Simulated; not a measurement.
# Pd3Mn3Ce3, r2SCAN: a self-consistent calculation at fixed positions

Program: an electronic-structure code (development build), plane waves with its own PAW datasets. The cell is a known structure type with other elements put in, at an estimated volume. It was generated, and needn't be a real material.

## Input

Lengths are in Å, energies in eV and positions fractional. Keys for the starting density, mixing and convergence are left out.

```yaml
crystal:
  lattice:
    - [7.245489, 0.0, 0.0]
    - [-3.622744, 6.274778, 0.0]
    - [0.0, 0.0, 3.794463]
  atoms:
    - { symbol: Pd, position: [0.0, 0.0, 0.0] }
    - { symbol: Mn, position: [0.7487, 0.0, 0.5] }
    - { symbol: Mn, position: [0.2513, 0.2513, 0.5] }
    - { symbol: Mn, position: [0.0, 0.7487, 0.5] }
    - { symbol: Pd, position: [0.3333, 0.6667, 0.5] }
    - { symbol: Pd, position: [0.6667, 0.3333, 0.5] }
    - { symbol: Ce, position: [0.40834, 0.0, 0.0] }
    - { symbol: Ce, position: [0.59166, 0.59166, 0.0] }
    - { symbol: Ce, position: [0.0, 0.40834, 0.0] }
kpoints:
  mp_grid: { grid: [3, 3, 5], shift: [0.0, 0.0, 0.5] }
magnetization:
  spin_polarized: false
scf:
  occupations: { method: fermi_dirac }
  lower_state_search: standard
hamiltonian:
  pseudopotentials: { kind: paw }
  xc: r2scan
basis:
  ecutwfc: 500
```

## Result

- Free energy: -52435.4816 eV per cell, -5826.1646 eV per atom (its zero depends on the PAW datasets)
- Energy extrapolated to zero smearing: -52435.1215 eV per cell
- Valence electrons: 135
- k-points at the start of the run: 12
- Spin: not polarised

Electrons near each atom are the smooth valence density's integral over a sphere (radii in Å: Pd 1.40, Mn 1.40, Ce 1.40). The spheres may overlap, only waves up to 11 Å⁻¹ are summed, and the values aren't ionic charges.

| Atom | Electrons |
|---|---|
| Pd 1 | 17.50 |
| Mn 2 | 14.35 |
| Mn 3 | 14.35 |
| Mn 4 | 14.35 |
| Pd 5 | 17.55 |
| Pd 6 | 17.55 |
| Ce 7 | 9.42 |
| Ce 8 | 9.42 |
| Ce 9 | 9.42 |

Long-wave Fourier components of the smooth valence density, as its integral over the cell times exp(-iG·r), in electrons:

| h k l | d, Å | Re | Im |
|---|---|---|---|
| 1 0 0 | 6.275 | 7.11 | 0.00 |
| 0 1 0 | 6.275 | 7.11 | 0.00 |
| 1 -1 0 | 6.275 | 7.09 | 0.00 |
| 0 0 1 | 3.795 | -30.1 | 0.00 |
| 1 1 0 | 3.623 | 20.3 | 11.3 |
| 2 -1 0 | 3.623 | 20.3 | -11.3 |
| 1 -2 0 | 3.623 | 20.3 | 11.3 |
| 1 0 1 | 3.247 | 10.6 | 0.00 |
| 1 0 -1 | 3.247 | 10.6 | 0.00 |
| 0 1 1 | 3.247 | 10.6 | 0.00 |
| 0 1 -1 | 3.247 | 10.6 | 0.00 |
| 1 -1 1 | 3.247 | 10.6 | 0.00 |
| 1 -1 -1 | 3.247 | 10.6 | 0.00 |
| 2 0 0 | 3.137 | -1.87 | 0.00 |

This state isn't known to be the ground state.
